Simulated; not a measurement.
# YHg, revPBE with spin-orbit coupling: a self-consistent calculation at fixed positions

Program: an electronic-structure code (development build), plane waves with its own PAW datasets. The cell matches entry 1523310 of the Crystallography Open Database, at 1.009 times its volume per atom.

## Input

Lengths are in Å, energies in eV and positions fractional. Keys for the starting density, mixing and convergence are left out.

```yaml
crystal:
  lattice:
    - [3.69261704, 0.0, 0.0]
    - [0.0, 3.69261704, 0.0]
    - [0.0, 0.0, 3.69261704]
  atoms:
    - { symbol: "Y", position: [0.5, 0.5, 0.5] }
    - { symbol: Hg, position: [0.0, 0.0, 0.0] }
kpoints:
  mp_grid: { grid: [5, 5, 5], shift: [0.0, 0.0, 0.0] }
magnetization:
  noncollinear: true
  spin_orbit: true
scf:
  occupations: { method: fermi_dirac, width: 0.0283 }
hamiltonian:
  pseudopotentials: { kind: paw_fr }
  xc: revpbe
basis:
  ecutwfc: 420
```

## Result

- Free energy: -17719.6881 eV per cell, -8859.8441 eV per atom (its zero depends on the PAW datasets)
- Energy extrapolated to zero smearing: -17719.6823 eV per cell
- Valence electrons: 31
- k-points at the start of the run: 10
- Spin: spinor wavefunctions, with every site's spin moment under 0.01 μB

Electrons near each atom are the smooth valence density's integral over a sphere (radii in Å: Y 1.40, Hg 1.40). The spheres may overlap, only waves up to 11 Å⁻¹ are summed, and the values aren't ionic charges.

| Atom | Electrons |
|---|---|
| Y 1 | 8.81 |
| Hg 2 | 18.70 |

Long-wave Fourier components of the smooth valence density, as its integral over the cell times exp(-iG·r), in electrons:

| h k l | d, Å | Re | Im |
|---|---|---|---|
| 0 0 1 | 3.693 | 8.10 | 0.00 |
| 0 1 0 | 3.693 | 8.10 | 0.00 |
| 1 0 0 | 3.693 | 8.10 | 0.00 |
| 0 1 1 | 2.611 | 15.3 | 0.00 |
| 0 1 -1 | 2.611 | 15.3 | 0.00 |
| 1 0 1 | 2.611 | 15.3 | 0.00 |
| 1 0 -1 | 2.611 | 15.3 | 0.00 |
| 1 1 0 | 2.611 | 15.3 | 0.00 |
| 1 -1 0 | 2.611 | 15.3 | 0.00 |
| 1 1 1 | 2.132 | 5.14 | 0.00 |
| 1 1 -1 | 2.132 | 5.14 | 0.00 |
| 1 -1 1 | 2.132 | 5.14 | 0.00 |
| 1 -1 -1 | 2.132 | 5.14 | 0.00 |
| 0 0 2 | 1.846 | 9.10 | 0.00 |

A later search on this cell and these settings reached a state 1.7 meV per atom lower, so the state above isn't the ground state.
